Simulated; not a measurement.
# Ca2Mg4Sb4, r2SCAN: a self-consistent calculation at fixed positions

Program: an electronic-structure code (development build), plane waves with its own PAW datasets. The cell is a known structure type with other elements put in, at an estimated volume, with no exact symmetry. It was generated, and needn't be a real material.

## Input

Lengths are in Å, energies in eV and positions fractional. Keys for the starting density, mixing and convergence are left out.

```yaml
crystal:
  lattice:
    - [7.33009486, 4.17797356, -0.00611062]
    - [-2.46800263, 4.22064656, 0.0064166]
    - [4.888861, -0.01516661, 7.94081721]
  atoms:
    - { symbol: Ca, position: [0.000161, 0.974117, 0.999992] }
    - { symbol: Ca, position: [0.497466, 0.513994, 0.016584] }
    - { symbol: Mg, position: [0.323563, 0.332403, 0.651721] }
    - { symbol: Mg, position: [0.870488, 0.808713, 0.632658] }
    - { symbol: Mg, position: [0.135914, 0.227055, 0.38143] }
    - { symbol: Mg, position: [0.669741, 0.690337, 0.334012] }
    - { symbol: Sb, position: [0.020037, 0.568951, 0.233735] }
    - { symbol: Sb, position: [0.550656, 0.139613, 0.237973] }
    - { symbol: Sb, position: [0.448463, 0.87117, 0.75406] }
    - { symbol: Sb, position: [0.971401, 0.360341, 0.76408] }
kpoints:
  mp_grid: { grid: [3, 4, 3], shift: [0.0, 0.0, 0.0] }
magnetization:
  spin_polarized: false
scf:
  occupations: { method: fermi_dirac, width: 0.0252 }
  lower_state_search: "off"
hamiltonian:
  pseudopotentials: { kind: paw }
  xc: r2scan
basis:
  ecutwfc: 500
```

## Result

- Free energy: -37352.6640 eV per cell, -3735.2664 eV per atom (its zero depends on the PAW datasets)
- Energy extrapolated to zero smearing: -37352.6640 eV per cell
- Valence electrons: 120
- k-points at the start of the run: 19
- Spin: not polarised

Electrons near each atom are the smooth valence density's integral over a sphere (radii in Å: Ca 1.40, Mg 1.40, Sb 1.40). The spheres may overlap, only waves up to 11 Å⁻¹ are summed, and the values aren't ionic charges.

| Atom | Electrons |
|---|---|
| Ca 1 | 8.31 |
| Ca 2 | 8.25 |
| Mg 3 | 8.80 |
| Mg 4 | 8.67 |
| Mg 5 | 8.70 |
| Mg 6 | 8.80 |
| Sb 7 | 13.23 |
| Sb 8 | 13.20 |
| Sb 9 | 13.14 |
| Sb 10 | 13.25 |

Long-wave Fourier components of the smooth valence density, as the integral over the cell of the density times exp(-iG·r), in electrons:

| h k l | d, Å | Re | Im |
|---|---|---|---|
| 0 0 1 | 7.947 | -1.39 | -0.71 |
| 1 0 0 | 7.456 | 4.77 | 0.06 |
| 1 0 1 | 7.447 | 5.78 | 3.19 |
| 0 1 0 | 4.676 | -5.57 | -2.83 |
| 0 1 -1 | 4.670 | 2.43 | -3.05 |
| 1 0 -1 | 4.490 | -9.94 | -0.37 |
| 1 0 2 | 4.484 | 1.51 | -0.75 |
| 1 -1 1 | 4.250 | -23.8 | -0.83 |
| 2 0 1 | 4.218 | -19.7 | -0.90 |
| 1 1 0 | 4.210 | -28.5 | -1.35 |
| 0 0 2 | 3.974 | -36.5 | -3.39 |
| 1 -1 0 | 3.753 | 5.24 | 5.20 |
| 1 -1 2 | 3.743 | 31.9 | -4.47 |
| 2 0 0 | 3.728 | 39.6 | 1.03 |

This state isn't known to be the ground state.
